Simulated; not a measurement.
# Li2V2O4, r2SCAN +U: a self-consistent calculation at fixed positions

Program: an electronic-structure code (development build), plane waves with its own PAW datasets. The cell is a known structure type with other elements put in, at an estimated volume. It was generated, and needn't be a real material.

## Input

Lengths are in Å, energies in eV and positions fractional. Keys for the starting density, mixing and convergence are left out.

```yaml
crystal:
  lattice:
    - [0.0, 4.9569389, 0.0]
    - [-1.43094718, 0.82615648, 4.76098813]
    - [1.43094718, 0.82615648, 4.76098813]
  atoms:
    - { symbol: Li, position: [0.25, 0.25, 0.25] }
    - { symbol: Li, position: [0.75, 0.75, 0.75] }
    - { symbol: V, position: [0.0, 0.0, 0.0] }
    - { symbol: V, position: [0.5, 0.5, 0.5] }
    - { symbol: O, position: [0.3704, 0.8888, 0.8888] }
    - { symbol: O, position: [0.8704, 0.3888, 0.3888] }
    - { symbol: O, position: [0.1296, 0.6112, 0.6112] }
    - { symbol: O, position: [0.6296, 0.1112, 0.1112] }
kpoints:
  mp_grid: { grid: [4, 7, 7], shift: [0.5, 0.0, 0.0] }
magnetization:
  spin_polarized: true
scf:
  occupations: { method: fermi_dirac, width: 0.027 }
hamiltonian:
  pseudopotentials: { kind: paw }
  xc: r2scan
  hubbard: { projectors: atomic, sites: [{ species: V, l: d, u_eff: 3.73 }] }
basis:
  ecutwfc: 500
```

## Result

- Free energy: -8522.1479 eV per cell, -1065.2685 eV per atom (its zero depends on the PAW datasets)
- Energy extrapolated to zero smearing: -8522.1479 eV per cell
- Valence electrons: 56
- k-points at the start of the run: 98 (the crystal's symmetry wasn't imposed)
- Spin: collinear
- Total spin moment of the cell: about 0.0 μB

Electrons near each atom are the smooth valence density's integral over a sphere (radii in Å: Li 1.40, V 1.40, O 0.95). The spheres may overlap, only waves up to 11 Å⁻¹ are summed, and the values aren't ionic charges. The spin moments are the program's own, from other spheres that don't overlap.

| Atom | Electrons | Spin moment, μB |
|---|---|---|
| Li 1 | 3.41 | 0.00 |
| Li 2 | 3.41 | 0.00 |
| V 3 | 13.34 | -1.49 |
| V 4 | 13.34 | 1.49 |
| O 5 | 5.88 | -0.01 |
| O 6 | 5.88 | 0.01 |
| O 7 | 5.88 | 0.01 |
| O 8 | 5.88 | -0.01 |

Long-wave Fourier components of the smooth valence density, as its integral over the cell times exp(-iG·r), in electrons:

| h k l | d, Å | Re | Im |
|---|---|---|---|
| 0 1 1 | 4.761 | 20.1 | 0.00 |
| 1 0 1 | 2.442 | 9.78 | 0.00 |
| 1 1 0 | 2.442 | 9.78 | 0.00 |
| 2 0 0 | 2.442 | 9.70 | 0.00 |
| 0 2 2 | 2.381 | 2.99 | 0.00 |
| 1 0 -1 | 2.341 | 2.00 | 0.00 |
| 1 -1 0 | 2.341 | 2.00 | 0.00 |
| 2 1 1 | 2.341 | 1.98 | 0.00 |
| 1 1 2 | 2.036 | 27.1 | 0.00 |
| 1 2 1 | 2.036 | 27.1 | 0.00 |
| 2 -1 -1 | 2.036 | 26.9 | 0.00 |
| 1 -2 -1 | 1.872 | 4.66 | 0.00 |
| 1 -1 -2 | 1.872 | 4.66 | 0.00 |
| 2 2 2 | 1.872 | 4.64 | 0.00 |

This state isn't known to be the ground state.
